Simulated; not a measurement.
# K2TeBr6, r2SCAN: a self-consistent calculation at fixed positions

Program: an electronic-structure code (development build), plane waves with its own PAW datasets. The cell matches entry 2107058 of the Crystallography Open Database, at 1.029 times its volume per atom.

## Input

Lengths are in Å, energies in eV and positions fractional. Keys for the starting density, mixing and convergence are left out.

```yaml
crystal:
  lattice:
    - [0.0, 5.424407, 5.424407]
    - [5.424407, 0.0, 5.424407]
    - [5.424407, 5.424407, 0.0]
  atoms:
    - { symbol: K, position: [0.25, 0.25, 0.25] }
    - { symbol: K, position: [0.75, 0.75, 0.75] }
    - { symbol: Te, position: [0.0, 0.0, 0.0] }
    - { symbol: Br, position: [0.7532, 0.2468, 0.2468] }
    - { symbol: Br, position: [0.2468, 0.7532, 0.2468] }
    - { symbol: Br, position: [0.2468, 0.7532, 0.7532] }
    - { symbol: Br, position: [0.7532, 0.2468, 0.7532] }
    - { symbol: Br, position: [0.2468, 0.2468, 0.7532] }
    - { symbol: Br, position: [0.7532, 0.7532, 0.2468] }
kpoints:
  mp_grid: { grid: [3, 3, 3], shift: [0.0, 0.0, 0.0] }
magnetization:
  spin_polarized: false
scf:
  occupations: { method: fermi_dirac }
  lower_state_search: "off"
hamiltonian:
  pseudopotentials: { kind: paw }
  xc: r2scan
basis:
  ecutwfc: 500
```

## Result

- Free energy: -26847.1297 eV per cell, -2983.0144 eV per atom (its zero depends on the PAW datasets)
- Energy extrapolated to zero smearing: -26847.1297 eV per cell
- Valence electrons: 76
- k-points at the start of the run: 4
- Spin: not polarised

Electrons near each atom are the smooth valence density's integral over a sphere (radii in Å: K 1.40, Te 1.40, Br 1.40). The spheres may overlap, only waves up to 11 Å⁻¹ are summed, and the values aren't ionic charges.

| Atom | Electrons |
|---|---|
| K 1 | 7.76 |
| K 2 | 7.76 |
| Te 3 | 13.85 |
| Br 4 | 6.08 |
| Br 5 | 6.08 |
| Br 6 | 6.08 |
| Br 7 | 6.08 |
| Br 8 | 6.08 |
| Br 9 | 6.08 |

Long-wave Fourier components of the smooth valence density, as its integral over the cell times exp(-iG·r), in electrons:

| h k l | d, Å | Re | Im |
|---|---|---|---|
| 0 0 1 | 6.264 | 14.3 | 0.00 |
| 0 1 0 | 6.264 | 14.3 | 0.00 |
| 1 0 0 | 6.264 | 14.3 | 0.00 |
| 1 1 1 | 6.264 | 14.3 | 0.00 |
| 0 1 1 | 5.424 | 9.51 | 0.00 |
| 1 0 1 | 5.424 | 9.51 | 0.00 |
| 1 1 0 | 5.424 | 9.51 | 0.00 |
| 0 1 -1 | 3.836 | 14.7 | 0.00 |
| 1 0 -1 | 3.836 | 14.7 | 0.00 |
| 1 1 2 | 3.836 | 14.7 | 0.00 |
| 1 2 1 | 3.836 | 14.7 | 0.00 |
| 1 -1 0 | 3.836 | 14.7 | 0.00 |
| 2 1 1 | 3.836 | 14.7 | 0.00 |
| 0 1 2 | 3.271 | 9.72 | 0.00 |

This state isn't known to be the ground state.
